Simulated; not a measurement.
# B4Os2W4, a composed functional: a self-consistent calculation at fixed positions

Program: an electronic-structure code (development build), plane waves with its own PAW datasets. The cell is a known structure type with other elements put in, at an estimated volume. It was generated, and needn't be a real material.

## Input

Lengths are in Å, energies in eV and positions fractional. Keys for the starting density, mixing and convergence are left out.

```yaml
crystal:
  lattice:
    - [5.822577, 0.0, 0.0]
    - [0.0, 5.822577, 0.0]
    - [0.0, 0.0, 3.235674]
  atoms:
    - { symbol: B, position: [0.394, 0.894, 0.0] }
    - { symbol: B, position: [0.106, 0.394, 0.0] }
    - { symbol: B, position: [0.606, 0.106, 0.0] }
    - { symbol: B, position: [0.894, 0.606, 0.0] }
    - { symbol: Os, position: [0.0, 0.0, 0.0] }
    - { symbol: Os, position: [0.5, 0.5, 0.0] }
    - { symbol: W, position: [0.183, 0.683, 0.5] }
    - { symbol: W, position: [0.317, 0.183, 0.5] }
    - { symbol: W, position: [0.817, 0.317, 0.5] }
    - { symbol: W, position: [0.683, 0.817, 0.5] }
kpoints:
  mp_grid: { grid: [3, 3, 6], shift: [0.5, 0.5, 0.5] }
magnetization:
  spin_polarized: false
scf:
  occupations: { method: fermi_dirac }
  lower_state_search: "off"
hamiltonian:
  pseudopotentials: { kind: paw }
  xc: { exchange: r2scan, correlation: pbesol }
basis:
  ecutwfc: 500
```

## Result

- Free energy: -65089.1850 eV per cell, -6508.9185 eV per atom (its zero depends on the PAW datasets)
- Energy extrapolated to zero smearing: -65089.0745 eV per cell
- Valence electrons: 100
- k-points at the start of the run: 9
- Spin: not polarised

Electrons near each atom are the smooth valence density's integral over a sphere (radii in Å: B 1.15, Os 1.40, W 1.40). The spheres may overlap, only waves up to 11 Å⁻¹ are summed, and the values aren't ionic charges.

| Atom | Electrons |
|---|---|
| B 1 | 3.35 |
| B 2 | 3.35 |
| B 3 | 3.35 |
| B 4 | 3.35 |
| Os 5 | 15.45 |
| Os 6 | 15.45 |
| W 7 | 12.83 |
| W 8 | 12.83 |
| W 9 | 12.83 |
| W 10 | 12.83 |

Long-wave Fourier components of the smooth valence density, as its integral over the cell times exp(-iG·r), in electrons:

| h k l | d, Å | Re | Im |
|---|---|---|---|
| 1 1 0 | 4.117 | 12.0 | 0.00 |
| 1 -1 0 | 4.117 | 12.0 | 0.00 |
| 0 0 1 | 3.236 | -6.11 | 0.00 |
| 0 2 0 | 2.911 | 0.09 | 0.00 |
| 2 0 0 | 2.911 | 0.09 | 0.00 |
| 1 2 0 | 2.604 | -14.0 | 0.00 |
| 1 -2 0 | 2.604 | 14.0 | 0.00 |
| 2 1 0 | 2.604 | 14.0 | 0.00 |
| 2 -1 0 | 2.604 | -14.0 | 0.00 |
| 1 1 1 | 2.544 | 16.4 | 0.00 |
| 1 1 -1 | 2.544 | 16.4 | 0.00 |
| 1 -1 1 | 2.544 | 16.4 | 0.00 |
| 1 -1 -1 | 2.544 | 16.4 | 0.00 |
| 0 2 1 | 2.164 | 24.5 | 0.00 |

This state isn't known to be the ground state.
